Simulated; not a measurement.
# WOCl4, r2SCAN0: a self-consistent calculation at fixed positions

Program: an electronic-structure code (development build), plane waves with its own PAW datasets. The cell matches entry 1537407 of the Crystallography Open Database, at 0.972 times its volume per atom.

## Input

Lengths are in Å, energies in eV and positions fractional. Keys for the starting density, mixing and convergence are left out.

```yaml
crystal:
  lattice:
    - [0.0, 0.0, 3.957703]
    - [4.200416, -4.200416, 1.978852]
    - [4.200416, 4.200416, -1.978852]
  atoms:
    - { symbol: W, position: [0.0, 0.0, 0.0], spin: 1.0 }
    - { symbol: O, position: [0.545, 0.0, 0.0] }
    - { symbol: Cl, position: [0.3373, 0.8085, 0.3253] }
    - { symbol: Cl, position: [0.1458, 0.6747, 0.8085] }
    - { symbol: Cl, position: [0.8205, 0.1915, 0.6747] }
    - { symbol: Cl, position: [0.012, 0.3253, 0.1915] }
kpoints:
  mp_grid: { grid: [3, 2, 2], shift: [0, 0, 0] }
magnetization:
  spin_polarized: true
scf:
  occupations: { method: fermi_dirac }
hamiltonian:
  pseudopotentials: { kind: paw }
  xc: r2scan0
basis:
  ecutwfc: 500
```

## Result

The hybrid ran on the mesh above. Its free energy and density were then corrected to a 5×3×3 mesh, by adding the change that an r2SCAN run showed between the two meshes.

- Free energy: -15299.7311 eV per cell, -2549.9552 eV per atom (its zero depends on the PAW datasets)
- Valence electrons: 48
- k-points at the start of the run: 8
- Spin: collinear, with every site's spin moment under 0.01 μB

Electrons near each atom are the smooth valence density's integral over a sphere (radii in Å: W 1.40, O 0.95, Cl 1.28). The spheres may overlap, only waves up to 11 Å⁻¹ are summed, and the values aren't ionic charges.

| Atom | Electrons |
|---|---|
| W 1 | 12.83 |
| O 2 | 5.78 |
| Cl 3 | 6.28 |
| Cl 4 | 6.28 |
| Cl 5 | 6.28 |
| Cl 6 | 6.28 |

Long-wave Fourier components of the smooth valence density, as its integral over the cell times exp(-iG·r), in electrons:

| h k l | d, Å | Re | Im |
|---|---|---|---|
| 0 0 1 | 5.940 | 15.7 | 0.00 |
| 0 1 0 | 5.940 | 15.7 | 0.00 |
| 0 1 1 | 4.200 | 11.3 | 0.00 |
| 0 1 -1 | 4.200 | 11.3 | 0.00 |
| 1 1 -1 | 3.580 | 10.2 | -2.12 |
| 1 0 0 | 3.580 | 10.2 | -2.12 |
| 1 0 -1 | 3.580 | 10.2 | -2.12 |
| 1 1 0 | 3.580 | 10.2 | -2.12 |
| 0 0 2 | 2.970 | 2.15 | 0.00 |
| 0 2 0 | 2.970 | 2.15 | 0.00 |
| 1 0 -2 | 2.725 | -6.68 | 6.04 |
| 1 1 -2 | 2.725 | 1.41 | 1.70 |
| 1 2 0 | 2.725 | 1.41 | 1.70 |
| 1 2 -1 | 2.725 | -6.68 | 6.04 |

This state isn't known to be the ground state.
